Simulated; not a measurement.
# Cl4S4Hg6, PBE: a self-consistent calculation at fixed positions

Program: an electronic-structure code (development build), plane waves with its own PAW datasets. The cell is a crystal's, with a point defect. It was generated, and needn't be a real material.

## Input

Lengths are in Å, energies in eV and positions fractional. Keys for the starting density, mixing and convergence are left out.

```yaml
crystal:
  lattice:
    - [-4.496861, 4.486975, 4.79171]
    - [4.341323, -4.358235, 4.507432]
    - [4.442556, 4.30393, -4.662971]
  atoms:
    - { symbol: Cl, position: [0.041842, 0.038745, 0.041764] }
    - { symbol: Cl, position: [0.499937, 0.001665, 0.462687] }
    - { symbol: Cl, position: [0.461292, 0.50211, 0.003808] }
    - { symbol: S, position: [0.001403, 0.45118, 0.502771] }
    - { symbol: S, position: [0.545115, 0.53882, 0.539574] }
    - { symbol: Cl, position: [0.490857, 0.991809, 0.960368] }
    - { symbol: S, position: [0.958332, 0.499302, 0.995637] }
    - { symbol: S, position: [0.997298, 0.965696, 0.49221] }
    - { symbol: Hg, position: [0.244793, 0.545442, 0.290813] }
    - { symbol: Hg, position: [0.74805, 0.948659, 0.203944] }
    - { symbol: Hg, position: [0.299738, 0.254431, 0.555775] }
    - { symbol: Hg, position: [0.204153, 0.752543, 0.955496] }
    - { symbol: Hg, position: [0.547594, 0.30018, 0.244698] }
    - { symbol: Hg, position: [0.950484, 0.201792, 0.750481] }
kpoints:
  mp_grid: { grid: [3, 3, 3], shift: [0.5, 0.5, 0.5] }
magnetization:
  spin_polarized: false
scf:
  occupations: { method: fermi_dirac }
  lower_state_search: "off"
hamiltonian:
  pseudopotentials: { kind: paw }
  xc: pbe
basis:
  ecutwfc: 420
```

## Result

- Free energy: -90809.4076 eV per cell, -6486.3863 eV per atom (its zero depends on the PAW datasets)
- Energy extrapolated to zero smearing: -90809.3996 eV per cell
- Valence electrons: 172
- k-points at the start of the run: 14
- Spin: not polarised

Electrons near each atom are the smooth valence density's integral over a sphere (radii in Å: Cl 1.28, S 1.32, Hg 1.40). The spheres may overlap, only waves up to 11 Å⁻¹ are summed, and the values aren't ionic charges.

| Atom | Electrons |
|---|---|
| Cl 1 | 6.16 |
| Cl 2 | 6.16 |
| Cl 3 | 6.17 |
| S 4 | 5.11 |
| S 5 | 5.28 |
| Cl 6 | 6.32 |
| S 7 | 5.36 |
| S 8 | 5.39 |
| Hg 9 | 18.58 |
| Hg 10 | 18.60 |
| Hg 11 | 18.49 |
| Hg 12 | 18.49 |
| Hg 13 | 18.58 |
| Hg 14 | 18.61 |

Long-wave Fourier components of the smooth valence density, as its integral over the cell times exp(-iG·r), in electrons:

| h k l | d, Å | Re | Im |
|---|---|---|---|
| 1 0 -1 | 6.493 | -0.78 | -24.6 |
| 1 0 0 | 6.476 | -1.83 | -23.9 |
| 0 1 -1 | 6.297 | -1.93 | 23.6 |
| 0 1 0 | 6.276 | 1.18 | -23.5 |
| 1 -1 0 | 6.247 | 0.20 | 23.8 |
| 0 0 1 | 6.175 | 3.21 | -23.4 |
| 1 1 -1 | 4.646 | -23.6 | -0.13 |
| 1 -1 1 | 4.394 | -23.5 | -0.57 |
| 1 -1 -1 | 4.390 | -23.8 | -0.48 |
| 2 0 -1 | 3.810 | 18.9 | -32.0 |
| 1 1 -2 | 3.720 | -15.9 | -33.2 |
| 1 1 0 | 3.705 | 14.8 | 31.8 |
| 2 -1 -1 | 3.690 | -16.1 | 32.2 |
| 2 -1 0 | 3.688 | -13.8 | 33.5 |

This state isn't known to be the ground state.
